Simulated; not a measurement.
# Sb2Cr2Mn2, PBE with spin-orbit coupling: a self-consistent calculation at fixed positions

Program: an electronic-structure code (development build), plane waves with its own PAW datasets. The cell is a known structure type with other elements put in, then strained and with its atoms displaced. It was generated, and needn't be a real material.

## Input

Lengths are in Å, energies in eV and positions fractional. Keys for the starting density, mixing and convergence are left out.

```yaml
crystal:
  lattice:
    - [4.044077, 0.026984, -0.04423]
    - [0.026984, 4.014439, -0.027091]
    - [-0.079101, -0.048451, 7.31552]
  atoms:
    - { symbol: Sb, position: [0.015188, 0.504537, 0.175028] }
    - { symbol: Sb, position: [0.493175, 0.997094, 0.819213] }
    - { symbol: Cr, position: [0.01021, 0.488187, 0.649187] }
    - { symbol: Cr, position: [0.488281, 0.00711, 0.352931] }
    - { symbol: Mn, position: [0.007137, 0.011939, 0.998871] }
    - { symbol: Mn, position: [0.508153, 0.499437, 0.998539] }
kpoints:
  mp_grid: { grid: [5, 5, 3], shift: [0.0, 0.0, 0.0] }
magnetization:
  noncollinear: true
  spin_orbit: true
scf:
  occupations: { method: fermi_dirac }
hamiltonian:
  pseudopotentials: { kind: paw_fr }
  xc: pbe
basis:
  ecutwfc: 420
```

## Result

- Free energy: -27519.2935 eV per cell, -4586.5489 eV per atom (its zero depends on the PAW datasets)
- Energy extrapolated to zero smearing: -27519.0242 eV per cell
- Valence electrons: 88
- k-points at the start of the run: 38
- Spin: spinor wavefunctions, with every site's spin moment under 0.01 μB

Electrons near each atom are the smooth valence density's integral over a sphere (radii in Å: Sb 1.40, Cr 1.40, Mn 1.40). The spheres may overlap, only waves up to 11 Å⁻¹ are summed, and the values aren't ionic charges.

| Atom | Electrons |
|---|---|
| Sb 1 | 13.53 |
| Sb 2 | 13.51 |
| Cr 3 | 12.67 |
| Cr 4 | 12.66 |
| Mn 5 | 15.07 |
| Mn 6 | 15.07 |

Long-wave Fourier components of the smooth valence density, as its integral over the cell times exp(-iG·r), in electrons:

| h k l | d, Å | Re | Im |
|---|---|---|---|
| 0 0 1 | 7.314 | 24.4 | 0.54 |
| 1 0 0 | 4.043 | -0.03 | -2.97 |
| 0 1 0 | 4.014 | -0.01 | -1.76 |
| 0 0 2 | 3.657 | 4.72 | 0.00 |
| 1 0 -1 | 3.571 | 0.97 | 1.92 |
| 0 1 -1 | 3.538 | -0.83 | -1.53 |
| 1 0 1 | 3.506 | -0.12 | -1.23 |
| 0 1 1 | 3.499 | -0.13 | 1.55 |
| 1 1 0 | 2.868 | -14.8 | -1.54 |
| 1 -1 0 | 2.830 | -14.4 | 0.29 |
| 1 0 -2 | 2.742 | 0.54 | 30.7 |
| 0 1 -2 | 2.721 | -0.11 | -30.1 |
| 1 1 -1 | 2.692 | 21.3 | -1.10 |
| 0 1 2 | 2.686 | -0.43 | 28.3 |

This state isn't known to be the ground state.
